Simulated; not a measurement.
# Ge8Hf4, r2SCAN: a self-consistent calculation at fixed positions

Program: an electronic-structure code (development build), plane waves with its own PAW datasets. The cell is a slab in vacuum. It was generated, and needn't be a real material.

## Input

Lengths are in Å, energies in eV and positions fractional. Keys for the starting density, mixing and convergence are left out.

```yaml
crystal:
  lattice:
    - [5.189721, 0.0, 0.0]
    - [0.016142, -7.895134, 0.0]
    - [0.0, 0.0, 12.977193]
  atoms:
    - { symbol: Ge, position: [0.866543, 0.004539, 0.050126] }
    - { symbol: Ge, position: [0.385762, 0.003745, 0.238271] }
    - { symbol: Ge, position: [0.361457, 0.009739, 0.040176] }
    - { symbol: Ge, position: [0.851122, 0.971969, 0.247797] }
    - { symbol: Hf, position: [0.091386, 0.708007, 0.147843] }
    - { symbol: Hf, position: [0.61626, 0.70793, 0.346084] }
    - { symbol: Hf, position: [0.622709, 0.29466, 0.144287] }
    - { symbol: Hf, position: [0.1043, 0.272692, 0.359869] }
    - { symbol: Ge, position: [0.141155, 0.367922, 0.152594] }
    - { symbol: Ge, position: [0.626999, 0.368537, 0.356965] }
    - { symbol: Ge, position: [0.652057, 0.625644, 0.152755] }
    - { symbol: Ge, position: [0.088141, 0.612966, 0.342033] }
kpoints:
  mp_grid: { grid: [4, 3, 1], shift: [0.5, 0.5, 0.0] }
magnetization:
  spin_polarized: false
scf:
  occupations: { method: fermi_dirac }
  lower_state_search: "off"
hamiltonian:
  pseudopotentials: { kind: paw }
  xc: r2scan
basis:
  ecutwfc: 500
```

## Result

- Free energy: -97349.9029 eV per cell, -8112.4919 eV per atom (its zero depends on the PAW datasets)
- Energy extrapolated to zero smearing: -97349.7677 eV per cell
- Valence electrons: 216
- k-points at the start of the run: 6
- Spin: not polarised

Electrons near each atom are the smooth valence density's integral over a sphere (radii in Å: Ge 1.40, Hf 1.40). The spheres may overlap, only waves up to 11 Å⁻¹ are summed, and the values aren't ionic charges.

| Atom | Electrons |
|---|---|
| Ge 1 | 12.90 |
| Ge 2 | 13.05 |
| Ge 3 | 12.89 |
| Ge 4 | 13.15 |
| Hf 5 | 24.11 |
| Hf 6 | 24.03 |
| Hf 7 | 23.99 |
| Hf 8 | 23.87 |
| Ge 9 | 13.08 |
| Ge 10 | 13.09 |
| Ge 11 | 13.28 |
| Ge 12 | 13.18 |

Long-wave Fourier components of the smooth valence density, as its integral over the cell times exp(-iG·r), in electrons:

| h k l | d, Å | Re | Im |
|---|---|---|---|
| 0 0 1 | 12.977 | 27.5 | -160 |
| 0 1 0 | 7.895 | -7.63 | -1.11 |
| 0 1 1 | 6.745 | 26.4 | 16.3 |
| 0 1 -1 | 6.745 | 22.2 | -13.1 |
| 0 0 2 | 6.489 | -46.0 | -16.0 |
| 1 0 0 | 5.190 | 4.67 | 9.16 |
| 0 1 2 | 5.013 | 15.4 | -20.9 |
| 0 1 -2 | 5.013 | 11.4 | 4.54 |
| 1 0 1 | 4.819 | 7.45 | -3.62 |
| 1 0 -1 | 4.819 | -9.24 | 3.47 |
| 1 1 0 | 4.341 | -8.93 | 0.86 |
| 1 -1 0 | 4.333 | 3.78 | -7.24 |
| 0 0 3 | 4.326 | 11.7 | -37.7 |
| 1 1 1 | 4.117 | 17.1 | 32.3 |

This state isn't known to be the ground state.
